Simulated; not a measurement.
# HoGa3, PBE with spin-orbit coupling: a self-consistent calculation at fixed positions

Program: an electronic-structure code (development build), plane waves with its own PAW datasets. The cell is strained, with displaced atoms. It was generated, and needn't be a real material.

## Input

Lengths are in Å, energies in eV and positions fractional. Keys for the starting density, mixing and convergence are left out.

```yaml
crystal:
  lattice:
    - [4.276271, -0.071996, 0.073969]
    - [-0.071996, 4.271045, -0.004084]
    - [0.073969, -0.004084, 4.352422]
  atoms:
    - { symbol: Ho, position: [0.031693, 0.937322, 0.043096], spin: 4, spin_axis: [-0.34153, -0.09898, -0.93465] }
    - { symbol: Ga, position: [0.938308, 0.444964, 0.493743] }
    - { symbol: Ga, position: [0.503717, 0.039135, 0.508221] }
    - { symbol: Ga, position: [0.513249, 0.46327, 0.007828] }
kpoints:
  mp_grid: { grid: [4, 4, 4], shift: [0.0, 0.0, 0.0] }
magnetization:
  noncollinear: true
  spin_orbit: true
scf:
  occupations: { method: fermi_dirac }
hamiltonian:
  pseudopotentials: { kind: paw_fr }
  xc: pbe
basis:
  ecutwfc: 420
```

## Result

- Free energy: -22683.3342 eV per cell, -5670.8336 eV per atom (its zero depends on the PAW datasets)
- Energy extrapolated to zero smearing: -22683.2786 eV per cell
- Valence electrons: 60
- k-points at the start of the run: 64
- Spin: spinor wavefunctions
- Total spin moment of the cell: about (0.2, -1.3, -3.1) μB

Electrons near each atom are the smooth valence density's integral over a sphere (radii in Å: Ho 1.40, Ga 1.40). The spheres may overlap, only waves up to 11 Å⁻¹ are summed, and the values aren't ionic charges. The spin moments are the program's own, under a smooth weight round each atom that overlaps its neighbours', so an atom can show some of a neighbour's spin and they needn't add up to the total.

| Atom | Electrons | Spin moment (x, y, z), μB |
|---|---|---|
| Ho 1 | 18.96 | 0.21, -1.29, -3.03 |
| Ga 2 | 12.04 | 0.00, 0.00, 0.00 |
| Ga 3 | 12.02 | 0.00, 0.00, 0.00 |
| Ga 4 | 11.98 | 0.00, 0.00, 0.01 |

Long-wave Fourier components of the smooth valence density, as its integral over the cell times exp(-iG·r), in electrons:

| h k l | d, Å | Re | Im |
|---|---|---|---|
| 0 0 1 | 4.351 | 5.25 | -4.84 |
| 1 0 0 | 4.273 | 4.71 | 1.88 |
| 0 1 0 | 4.269 | 5.11 | -2.30 |
| 1 0 1 | 3.102 | 3.89 | -9.55 |
| 1 -1 0 | 3.072 | 1.91 | -12.9 |
| 0 1 -1 | 3.049 | 1.62 | 10.4 |
| 0 1 1 | 3.046 | 4.19 | 6.12 |
| 1 0 -1 | 2.998 | 4.84 | -1.55 |
| 1 1 0 | 2.970 | 6.60 | 0.26 |
| 1 -1 1 | 2.540 | 31.7 | -9.84 |
| 1 -1 -1 | 2.480 | 34.6 | -3.57 |
| 1 1 1 | 2.480 | 33.0 | 3.00 |
| 1 1 -1 | 2.427 | 31.8 | 10.0 |
| 0 0 2 | 2.175 | 30.8 | -6.19 |

This state isn't known to be the ground state. An open f shell has many self-consistent states, and a run often ends in a higher one.
